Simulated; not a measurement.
# Br6Dy2, r2SCAN: a self-consistent calculation at fixed positions

Program: an electronic-structure code (development build), plane waves with its own PAW datasets. The cell is a known structure type with other elements put in, at an estimated volume. It was generated, and needn't be a real material.

## Input

Lengths are in Å, energies in eV and positions fractional. Keys for the starting density, mixing and convergence are left out.

```yaml
crystal:
  lattice:
    - [4.021784, 0.0, 0.0]
    - [2.010892, -6.226072, 0.0]
    - [0.0, 0.0, -8.965754]
  atoms:
    - { symbol: Br, position: [0.5864, 0.8272, 0.75] }
    - { symbol: Br, position: [0.4136, 0.1728, 0.25] }
    - { symbol: Br, position: [0.1479, 0.7042, 0.4335] }
    - { symbol: Br, position: [0.8521, 0.2958, 0.9335] }
    - { symbol: Br, position: [0.8521, 0.2958, 0.5665] }
    - { symbol: Br, position: [0.1479, 0.7042, 0.0665] }
    - { symbol: Dy, position: [0.2432, 0.5136, 0.75] }
    - { symbol: Dy, position: [0.7568, 0.4864, 0.25] }
kpoints:
  mp_grid: { grid: [5, 3, 2], shift: [0.5, 0.0, 0.5] }
magnetization:
  spin_polarized: false
scf:
  occupations: { method: cold, width: 0.0125 }
hamiltonian:
  pseudopotentials: { kind: paw }
  xc: r2scan
basis:
  ecutwfc: 500
```

## Result

- Free energy: -37999.4555 eV per cell, -4749.9319 eV per atom (its zero depends on the PAW datasets)
- Energy extrapolated to zero smearing: -37999.4536 eV per cell
- Valence electrons: 82
- k-points at the start of the run: 15 (the crystal's symmetry wasn't imposed)
- Spin: not polarised

Electrons near each atom are the smooth valence density's integral over a sphere (radii in Å: Br 1.40, Dy 1.40). The spheres may overlap, only waves up to 11 Å⁻¹ are summed, and the values aren't ionic charges.

| Atom | Electrons |
|---|---|
| Br 1 | 6.14 |
| Br 2 | 6.14 |
| Br 3 | 6.15 |
| Br 4 | 6.15 |
| Br 5 | 6.14 |
| Br 6 | 6.14 |
| Dy 7 | 17.68 |
| Dy 8 | 17.68 |

Long-wave Fourier components of the smooth valence density, as the integral over the cell of the density times exp(-iG·r), in electrons:

| h k l | d, Å | Re | Im |
|---|---|---|---|
| 0 1 0 | 6.226 | -35.6 | 0.00 |
| 0 1 1 | 5.114 | -3.97 | -0.01 |
| 0 1 -1 | 5.114 | 3.97 | -0.01 |
| 0 0 2 | 4.483 | -27.8 | 0.03 |
| 1 0 0 | 3.827 | 4.01 | 0.00 |
| 1 1 0 | 3.827 | 4.01 | 0.00 |
| 0 1 2 | 3.638 | 21.6 | -0.02 |
| 0 1 -2 | 3.638 | 21.6 | 0.02 |
| 1 0 1 | 3.520 | 18.9 | 0.00 |
| 1 0 -1 | 3.520 | -18.9 | 0.00 |
| 1 1 1 | 3.520 | -18.9 | 0.00 |
| 1 1 -1 | 3.520 | 18.9 | 0.00 |
| 0 2 0 | 3.113 | 11.8 | 0.00 |
| 0 2 1 | 2.941 | -2.81 | 0.00 |

This state isn't known to be the ground state. Spin polarisation was switched off, and a magnetic state may lie much lower.
